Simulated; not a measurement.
# Cu4Ba4Te11Y4, a composed functional: a self-consistent calculation at fixed positions

Program: an electronic-structure code (development build), plane waves with its own PAW datasets. The cell is a crystal's, with a point defect. It was generated, and needn't be a real material.

## Input

Lengths are in Å, energies in eV and positions fractional. Keys for the starting density, mixing and convergence are left out.

```yaml
crystal:
  lattice:
    - [8.903592, 0.046007, -0.109772]
    - [2.187465, -7.385259, -0.060687]
    - [4.592559, -0.028027, -11.814616]
  atoms:
    - { symbol: Cu, position: [0.3522, 0.065961, 0.75032], spin: 1.0 }
    - { symbol: Cu, position: [0.858029, 0.053716, 0.747797], spin: 1.0 }
    - { symbol: Cu, position: [0.159656, 0.929091, 0.250184], spin: 1.0 }
    - { symbol: Cu, position: [0.644293, 0.929003, 0.256724], spin: 1.0 }
    - { symbol: Ba, position: [0.503012, 0.512306, 0.736928], spin: 0.0 }
    - { symbol: Ba, position: [0.998506, 0.512739, 0.758582], spin: 0.0 }
    - { symbol: Ba, position: [0.010031, 0.491783, 0.250294], spin: 0.0 }
    - { symbol: Ba, position: [0.48663, 0.506724, 0.241674], spin: 0.0 }
    - { symbol: Te, position: [0.715538, 0.275756, 0.933862], spin: 0.0 }
    - { symbol: Te, position: [0.096453, 0.719643, 0.441084], spin: 0.0 }
    - { symbol: Te, position: [0.607309, 0.747963, 0.441016], spin: 0.0 }
    - { symbol: Te, position: [0.294525, 0.728925, 0.053683], spin: 0.0 }
    - { symbol: Te, position: [0.791389, 0.719777, 0.053137], spin: 0.0 }
    - { symbol: Te, position: [0.400329, 0.27556, 0.573954], spin: 0.0 }
    - { symbol: Te, position: [0.901102, 0.272702, 0.550269], spin: 0.0 }
    - { symbol: "Y", position: [0.0055, 0.996449, 0.002175], spin: 0.0 }
    - { symbol: "Y", position: [0.49421, 0.991104, 0.999417], spin: 0.0 }
    - { symbol: "Y", position: [0.22923, 0.000922, 0.514749], spin: 0.0 }
    - { symbol: "Y", position: [0.739328, 0.008632, 0.516296], spin: 0.0 }
    - { symbol: Te, position: [0.164401, 0.846884, 0.746535], spin: 0.0 }
    - { symbol: Te, position: [0.657488, 0.853116, 0.749423], spin: 0.0 }
    - { symbol: Te, position: [0.333431, 0.157694, 0.249423], spin: 0.0 }
    - { symbol: Te, position: [0.847359, 0.150855, 0.251167], spin: 0.0 }
kpoints:
  mp_grid: { grid: [3, 3, 2], shift: [0.5, 0.5, 0.0] }
magnetization:
  spin_polarized: true
scf:
  occupations: { method: fermi_dirac }
hamiltonian:
  pseudopotentials: { kind: paw }
  xc:
    exchange: { pbe: { weight: 1.0, kappa: 0.923, mu: 0.2184 } }
    correlation: lyp
basis:
  ecutwfc: 420
```

## Result

- Free energy: -142458.1846 eV per cell, -6193.8341 eV per atom (its zero depends on the PAW datasets)
- Energy extrapolated to zero smearing: -142458.1419 eV per cell
- Valence electrons: 336
- k-points at the start of the run: 10
- Spin: collinear, with every site's spin moment under 0.01 μB

Electrons near each atom are the smooth valence density's integral over a sphere (radii in Å: Cu 1.40, Ba 1.40, Te 1.40, Y 1.40). The spheres may overlap, only waves up to 11 Å⁻¹ are summed, and the values aren't ionic charges.

| Atom | Electrons |
|---|---|
| Cu 1 | 18.37 |
| Cu 2 | 18.36 |
| Cu 3 | 18.37 |
| Cu 4 | 18.35 |
| Ba 5 | 7.34 |
| Ba 6 | 7.34 |
| Ba 7 | 7.35 |
| Ba 8 | 7.34 |
| Te 9 | 14.20 |
| Te 10 | 14.22 |
| Te 11 | 14.27 |
| Te 12 | 14.27 |
| Te 13 | 14.20 |
| Te 14 | 14.26 |
| Te 15 | 14.25 |
| Y 16 | 8.73 |
| Y 17 | 8.76 |
| Y 18 | 8.78 |
| Y 19 | 8.84 |
| Te 20 | 14.30 |
| Te 21 | 14.29 |
| Te 22 | 14.26 |
| Te 23 | 14.21 |

Long-wave Fourier components of the smooth valence density, as its integral over the cell times exp(-iG·r), in electrons:

| h k l | d, Å | Re | Im |
|---|---|---|---|
| 0 0 1 | 11.757 | -15.1 | -1.49 |
| 1 0 1 | 8.088 | -11.1 | 7.73 |
| 1 0 0 | 7.981 | -2.57 | 11.1 |
| 0 1 0 | 7.396 | 90.8 | 17.5 |
| 1 1 1 | 6.370 | 9.40 | 3.44 |
| 1 1 0 | 6.292 | 10.8 | -0.72 |
| 0 1 1 | 6.286 | 15.8 | 17.0 |
| 0 1 -1 | 6.235 | -17.7 | 10.4 |
| 0 0 2 | 5.878 | -48.9 | -11.5 |
| 1 0 2 | 5.838 | -12.0 | 15.7 |
| 1 0 -1 | 5.718 | 2.15 | 12.3 |
| 1 1 2 | 5.097 | 10.2 | 3.12 |
| 1 1 -1 | 4.978 | 16.2 | -8.29 |
| 1 -1 1 | 4.851 | -4.65 | -9.77 |

This state isn't known to be the ground state.
